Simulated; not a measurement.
# Bi2Fe2O6, PBE +U: a self-consistent calculation at fixed positions

Program: an electronic-structure code (development build), plane waves with its own PAW datasets. The cell matches entry 2102909 of the Crystallography Open Database, at 0.986 times its volume per atom.

## Input

Lengths are in Å, energies in eV and positions fractional. Keys for the starting density, mixing and convergence are left out.

```yaml
crystal:
  lattice:
    - [2.77586465, 1.60264957, 4.60066022]
    - [-2.77586465, 1.60264957, 4.60066022]
    - [0.0, -3.20528919, 4.60066022]
  atoms:
    - { symbol: Bi, position: [0.0, 0.0, 0.0] }
    - { symbol: Bi, position: [0.5, 0.5, 0.5] }
    - { symbol: Fe, position: [0.22021, 0.22021, 0.22021] }
    - { symbol: Fe, position: [0.72021, 0.72021, 0.72021] }
    - { symbol: O, position: [0.39873, 0.52303, 0.93373] }
    - { symbol: O, position: [0.93373, 0.39873, 0.52303] }
    - { symbol: O, position: [0.52303, 0.93373, 0.39873] }
    - { symbol: O, position: [0.43373, 0.02303, 0.89873] }
    - { symbol: O, position: [0.02303, 0.89873, 0.43373] }
    - { symbol: O, position: [0.89873, 0.43373, 0.02303] }
kpoints:
  mp_grid: { grid: [4, 4, 4], shift: [0.0, 0.0, 0.0] }
magnetization:
  spin_polarized: true
scf:
  occupations: { method: methfessel_paxton, width: 0.0169 }
hamiltonian:
  pseudopotentials: { kind: paw }
  xc: pbe
  hubbard:
    projectors: all-electron-ortho-atomic
    sites: [{ species: Fe, l: d, u_eff: 4.29 }]
basis:
  ecutwfc: 420
```

## Result

- Free energy: -37152.2778 eV per cell, -3715.2278 eV per atom (its zero depends on the PAW datasets)
- Energy extrapolated to zero smearing: -37152.2778 eV per cell
- Valence electrons: 98
- k-points at the start of the run: 36 (the crystal's symmetry wasn't imposed)
- Spin: collinear
- Total spin moment of the cell: about 0.0 μB

Electrons near each atom are the smooth valence density's integral over a sphere (radii in Å: Bi 1.40, Fe 1.40, O 0.95). The spheres may overlap, only waves up to 11 Å⁻¹ are summed, and the values aren't ionic charges. The spin moments are the program's own, from other spheres that don't overlap.

| Atom | Electrons | Spin moment, μB |
|---|---|---|
| Bi 1 | 12.69 | 0.00 |
| Bi 2 | 12.69 | 0.00 |
| Fe 3 | 15.91 | 3.79 |
| Fe 4 | 15.91 | -3.79 |
| O 5 | 5.71 | 0.05 |
| O 6 | 5.71 | 0.05 |
| O 7 | 5.71 | 0.05 |
| O 8 | 5.71 | -0.05 |
| O 9 | 5.71 | -0.05 |
| O 10 | 5.71 | -0.05 |

Long-wave Fourier components of the smooth valence density, as its integral over the cell times exp(-iG·r), in electrons:

| h k l | d, Å | Re | Im |
|---|---|---|---|
| 1 1 0 | 3.945 | -9.71 | -16.0 |
| 0 1 1 | 3.945 | -9.71 | -16.0 |
| 1 0 1 | 3.945 | -9.71 | -16.0 |
| 1 2 1 | 2.803 | 25.9 | 8.56 |
| 2 1 1 | 2.803 | 25.9 | 8.56 |
| 1 1 2 | 2.803 | 25.9 | 8.56 |
| 0 1 -1 | 2.776 | 26.2 | 0.00 |
| 1 0 -1 | 2.776 | 26.2 | 0.00 |
| 1 -1 0 | 2.776 | 26.2 | 0.00 |
| 1 2 0 | 2.377 | -8.60 | 6.65 |
| 2 1 0 | 2.377 | 8.60 | -6.65 |
| 0 2 1 | 2.377 | 8.60 | -6.65 |
| 2 0 1 | 2.377 | -8.60 | 6.65 |
| 0 1 2 | 2.377 | -8.60 | 6.65 |

This state isn't known to be the ground state.
